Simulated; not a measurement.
# Ag2InLa, PBE with spin-orbit coupling: a self-consistent calculation at fixed positions

Program: an electronic-structure code (development build), plane waves with its own PAW datasets. The cell matches entry 1509645 of the Crystallography Open Database, at 0.975 times its volume per atom.

## Input

Lengths are in Å, energies in eV and positions fractional. Keys for the starting density, mixing and convergence are left out.

```yaml
crystal:
  lattice:
    - [0.0, 3.54754, 3.54754]
    - [3.54754, 0.0, 3.54754]
    - [3.54754, 3.54754, 0.0]
  atoms:
    - { symbol: Ag, position: [0.25, 0.25, 0.25] }
    - { symbol: Ag, position: [0.75, 0.75, 0.75] }
    - { symbol: In, position: [0.0, 0.0, 0.0] }
    - { symbol: La, position: [0.5, 0.5, 0.5] }
kpoints:
  mp_grid: { grid: [5, 5, 5], shift: [0.0, 0.0, 0.0] }
magnetization:
  noncollinear: true
  spin_orbit: true
scf:
  occupations: { method: fermi_dirac }
hamiltonian:
  pseudopotentials: { kind: paw_fr }
  xc: pbe
basis:
  ecutwfc: 420
```

## Result

- Free energy: -27042.4126 eV per cell, -6760.6031 eV per atom (its zero depends on the PAW datasets)
- Energy extrapolated to zero smearing: -27042.3844 eV per cell
- Valence electrons: 62
- k-points at the start of the run: 10
- Spin: spinor wavefunctions, with every site's spin moment under 0.01 μB

Electrons near each atom are the smooth valence density's integral over a sphere (radii in Å: Ag 1.40, In 1.40, La 1.40). The spheres may overlap, only waves up to 11 Å⁻¹ are summed, and the values aren't ionic charges.

| Atom | Electrons |
|---|---|
| Ag 1 | 18.13 |
| Ag 2 | 18.13 |
| In 3 | 11.47 |
| La 4 | 8.28 |

Long-wave Fourier components of the smooth valence density, as its integral over the cell times exp(-iG·r), in electrons:

| h k l | d, Å | Re | Im |
|---|---|---|---|
| 0 1 0 | 4.096 | 3.37 | 0.00 |
| 1 0 0 | 4.096 | 3.37 | 0.00 |
| 0 0 1 | 4.096 | 3.37 | 0.00 |
| 1 1 1 | 4.096 | 3.37 | 0.00 |
| 1 1 0 | 3.547 | -14.4 | 0.00 |
| 0 1 1 | 3.547 | -14.4 | 0.00 |
| 1 0 1 | 3.547 | -14.4 | 0.00 |
| 1 -1 0 | 2.509 | 30.7 | 0.00 |
| 0 1 -1 | 2.509 | 30.7 | 0.00 |
| 1 0 -1 | 2.509 | 30.7 | 0.00 |
| 1 2 1 | 2.509 | 30.7 | 0.00 |
| 2 1 1 | 2.509 | 30.7 | 0.00 |
| 1 1 2 | 2.509 | 30.7 | 0.00 |
| 1 -1 1 | 2.139 | 3.37 | 0.00 |

This state isn't known to be the ground state.
